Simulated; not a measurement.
# TbO2, PBE +U: a self-consistent calculation at fixed positions

Program: an electronic-structure code (development build), plane waves with its own PAW datasets. The cell is a known structure type with other elements put in, at an estimated volume. It was generated, and needn't be a real material.

## Input

Lengths are in Å, energies in eV and positions fractional. Keys for the starting density, mixing and convergence are left out.

```yaml
crystal:
  lattice:
    - [0.0, 2.58360622, 2.58360622]
    - [2.58360622, 0.0, 2.58360622]
    - [2.58360622, 2.58360622, 0.0]
  atoms:
    - { symbol: Tb, position: [0.0, 0.0, 0.0], spin: 7.0 }
    - { symbol: O, position: [0.25, 0.25, 0.25] }
    - { symbol: O, position: [0.75, 0.75, 0.75] }
kpoints:
  mp_grid: { grid: [6, 6, 6], shift: [0.0, 0.0, 0.0] }
magnetization:
  spin_polarized: true
scf:
  occupations: { method: fermi_dirac }
hamiltonian:
  pseudopotentials: { kind: paw }
  xc: pbe
  hubbard:
    projectors: all-electron-ortho-atomic
    sites: [{ species: Tb, l: f, u_eff: 3.24 }]
basis:
  ecutwfc: 420
```

## Result

- Free energy: -11081.5519 eV per cell, -3693.8506 eV per atom (its zero depends on the PAW datasets)
- Energy extrapolated to zero smearing: -11081.5469 eV per cell
- Valence electrons: 31
- k-points at the start of the run: 16
- Spin: collinear
- Total spin moment of the cell: about 7.0 μB

Electrons near each atom are the smooth valence density's integral over a sphere (radii in Å: Tb 1.40, O 0.95). The spheres may overlap, only waves up to 11 Å⁻¹ are summed, and the values aren't ionic charges. The spin moments are the program's own, from other spheres that don't overlap.

| Atom | Electrons | Spin moment, μB |
|---|---|---|
| Tb 1 | 16.99 | 6.38 |
| O 2 | 5.76 | 0.24 |
| O 3 | 5.76 | 0.24 |

Eigenvalues of the Hubbard occupation matrices (spin up; spin down):

- Tb 1 4f: 1.00 1.00 1.00 1.00 1.00 1.00 1.00; 0.03 0.03 0.03 0.09 0.09 0.09 0.28

Long-wave Fourier components of the smooth valence density, as its integral over the cell times exp(-iG·r), in electrons:

| h k l | d, Å | Re | Im |
|---|---|---|---|
| 0 1 0 | 2.983 | 11.4 | 0.00 |
| 1 0 0 | 2.983 | 11.4 | 0.00 |
| 1 1 1 | 2.983 | 11.4 | 0.00 |
| 0 0 1 | 2.983 | 11.4 | 0.00 |
| 0 1 1 | 2.584 | 1.85 | 0.00 |
| 1 0 1 | 2.584 | 1.85 | 0.00 |
| 1 1 0 | 2.584 | 1.85 | 0.00 |
| 0 1 -1 | 1.827 | 11.8 | 0.00 |
| 1 0 -1 | 1.827 | 11.8 | 0.00 |
| 1 1 2 | 1.827 | 11.8 | 0.00 |
| 1 2 1 | 1.827 | 11.8 | 0.00 |
| 1 -1 0 | 1.827 | 11.8 | 0.00 |
| 2 1 1 | 1.827 | 11.8 | 0.00 |
| 0 2 1 | 1.558 | 4.84 | 0.00 |

This state isn't known to be the ground state. An open f shell has many self-consistent states, and a run often ends in a higher one.
